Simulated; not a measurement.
# Ba2CaWF6, r2SCAN: a self-consistent calculation at fixed positions

Program: an electronic-structure code (development build), plane waves with its own PAW datasets. The cell is a known structure type with other elements put in, at an estimated volume. It was generated, and needn't be a real material.

## Input

Lengths are in Å, energies in eV and positions fractional. Keys for the starting density, mixing and convergence are left out.

```yaml
crystal:
  lattice:
    - [0.0, 6.07184418, 0.0]
    - [6.07184418, 0.0, 0.0]
    - [3.03592159, 3.03592159, -4.29587039]
  atoms:
    - { symbol: Ba, position: [0.75, 0.25, 0.5] }
    - { symbol: Ba, position: [0.25, 0.75, 0.5] }
    - { symbol: Ca, position: [0.0, 0.0, 0.0] }
    - { symbol: W, position: [0.5, 0.5, 0.0] }
    - { symbol: F, position: [0.2733, 0.2733, 0.4534] }
    - { symbol: F, position: [0.7267, 0.7267, 0.5466] }
    - { symbol: F, position: [0.2793, 0.26188, 0.0] }
    - { symbol: F, position: [0.26188, 0.7207, 0.0] }
    - { symbol: F, position: [0.7207, 0.73812, 0.0] }
    - { symbol: F, position: [0.73812, 0.2793, 0.0] }
kpoints:
  mp_grid: { grid: [4, 4, 4], shift: [0.0, 0.0, 0.0] }
magnetization:
  spin_polarized: false
scf:
  occupations: { method: gaussian, width: 0.0885 }
  lower_state_search: "off"
hamiltonian:
  pseudopotentials: { kind: paw }
  xc: r2scan
basis:
  ecutwfc: 500
```

## Result

- Free energy: -29011.4463 eV per cell, -2901.1446 eV per atom (its zero depends on the PAW datasets)
- Energy extrapolated to zero smearing: -29011.4263 eV per cell
- Valence electrons: 86
- k-points at the start of the run: 14
- Spin: not polarised

Electrons near each atom are the smooth valence density's integral over a sphere (radii in Å: Ba 1.40, Ca 1.40, W 1.40, F 0.96). The spheres may overlap, only waves up to 11 Å⁻¹ are summed, and the values aren't ionic charges.

| Atom | Electrons |
|---|---|
| Ba 1 | 7.42 |
| Ba 2 | 7.42 |
| Ca 3 | 8.63 |
| W 4 | 13.50 |
| F 5 | 6.81 |
| F 6 | 6.81 |
| F 7 | 6.80 |
| F 8 | 6.80 |
| F 9 | 6.80 |
| F 10 | 6.80 |

Long-wave Fourier components of the smooth valence density, as its integral over the cell times exp(-iG·r), in electrons:

| h k l | d, Å | Re | Im |
|---|---|---|---|
| 0 1 1 | 4.959 | -8.34 | 0.00 |
| 1 0 1 | 4.959 | -8.34 | 0.00 |
| 0 1 0 | 4.959 | -8.34 | 0.00 |
| 1 0 0 | 4.959 | -8.34 | 0.00 |
| 0 0 1 | 4.296 | 19.0 | 0.00 |
| 1 1 1 | 4.293 | 18.7 | 0.00 |
| 1 -1 0 | 4.293 | 18.7 | 0.00 |
| 1 1 0 | 3.037 | 9.97 | 0.00 |
| 1 1 2 | 3.037 | 9.97 | 0.00 |
| 1 -1 1 | 3.037 | 9.97 | 0.00 |
| 1 -1 -1 | 3.037 | 9.97 | 0.00 |
| 0 2 1 | 3.036 | 10.0 | 0.00 |
| 2 0 1 | 3.036 | 10.0 | 0.00 |
| 0 1 2 | 2.590 | 0.38 | 0.00 |

This state isn't known to be the ground state.
